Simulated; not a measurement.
# F4Bi2Si, a composed functional: a self-consistent calculation at fixed positions

Program: an electronic-structure code (development build), plane waves with its own PAW datasets. The cell is a known structure type with other elements put in, at an estimated volume. It was generated, and needn't be a real material.

## Input

Lengths are in Å, energies in eV and positions fractional. Keys for the starting density, mixing and convergence are left out.

```yaml
crystal:
  lattice:
    - [3.604744, 0.0, 0.0]
    - [-1.802372, 3.121801, 0.0]
    - [-1.802372, 1.0406, 11.005141]
  atoms:
    - { symbol: F, position: [0.289, 0.711, 0.867] }
    - { symbol: F, position: [0.711, 0.289, 0.133] }
    - { symbol: Bi, position: [0.425, 0.575, 0.275] }
    - { symbol: Bi, position: [0.575, 0.425, 0.725] }
    - { symbol: Si, position: [0.0, 0.0, 0.0] }
    - { symbol: F, position: [0.136, 0.864, 0.408] }
    - { symbol: F, position: [0.864, 0.136, 0.592] }
kpoints:
  mp_grid: { grid: [4, 4, 1], shift: [0, 0, 0] }
magnetization:
  spin_polarized: false
scf:
  occupations: { method: fermi_dirac, width: 0.1046 }
hamiltonian:
  pseudopotentials: { kind: paw }
  xc: { preset: r2scan0, exx: 0.331 }
basis:
  ecutwfc: 500
```

## Result

The hybrid ran on the mesh above. Its free energy and density were then corrected to a 6×6×2 mesh, by adding the change that an r2SCAN run showed between the two meshes.

- Free energy: -28684.0917 eV per cell, -4097.7274 eV per atom (its zero depends on the PAW datasets)
- Valence electrons: 62
- k-points at the start of the run: 7
- Spin: not polarised

Electrons near each atom are the smooth valence density's integral over a sphere (radii in Å: F 0.96, Bi 1.40, Si 1.40). The spheres may overlap, only waves up to 11 Å⁻¹ are summed, and the values aren't ionic charges.

| Atom | Electrons |
|---|---|
| F 1 | 6.72 |
| F 2 | 6.72 |
| Bi 3 | 12.46 |
| Bi 4 | 12.46 |
| Si 5 | 2.53 |
| F 6 | 6.70 |
| F 7 | 6.70 |

Long-wave Fourier components of the smooth valence density, as its integral over the cell times exp(-iG·r), in electrons:

| h k l | d, Å | Re | Im |
|---|---|---|---|
| 0 0 1 | 11.005 | -3.22 | 0.00 |
| 0 0 2 | 5.503 | -16.0 | 0.00 |
| 0 0 3 | 3.668 | 2.12 | 0.00 |
| 0 1 0 | 3.108 | -8.47 | 0.00 |
| 1 0 0 | 3.108 | -8.47 | 0.00 |
| 1 -1 -1 | 3.108 | -8.48 | 0.00 |
| 0 1 1 | 3.067 | -1.01 | 0.00 |
| 1 0 -1 | 3.067 | -1.01 | 0.00 |
| 1 -1 0 | 3.067 | -1.02 | 0.00 |
| 0 1 -1 | 2.920 | -8.37 | 0.00 |
| 1 0 1 | 2.920 | -8.37 | 0.00 |
| 1 -1 -2 | 2.920 | -8.38 | 0.00 |
| 0 1 2 | 2.822 | -3.51 | 0.00 |
| 1 0 -2 | 2.822 | -3.51 | 0.00 |

This state isn't known to be the ground state.
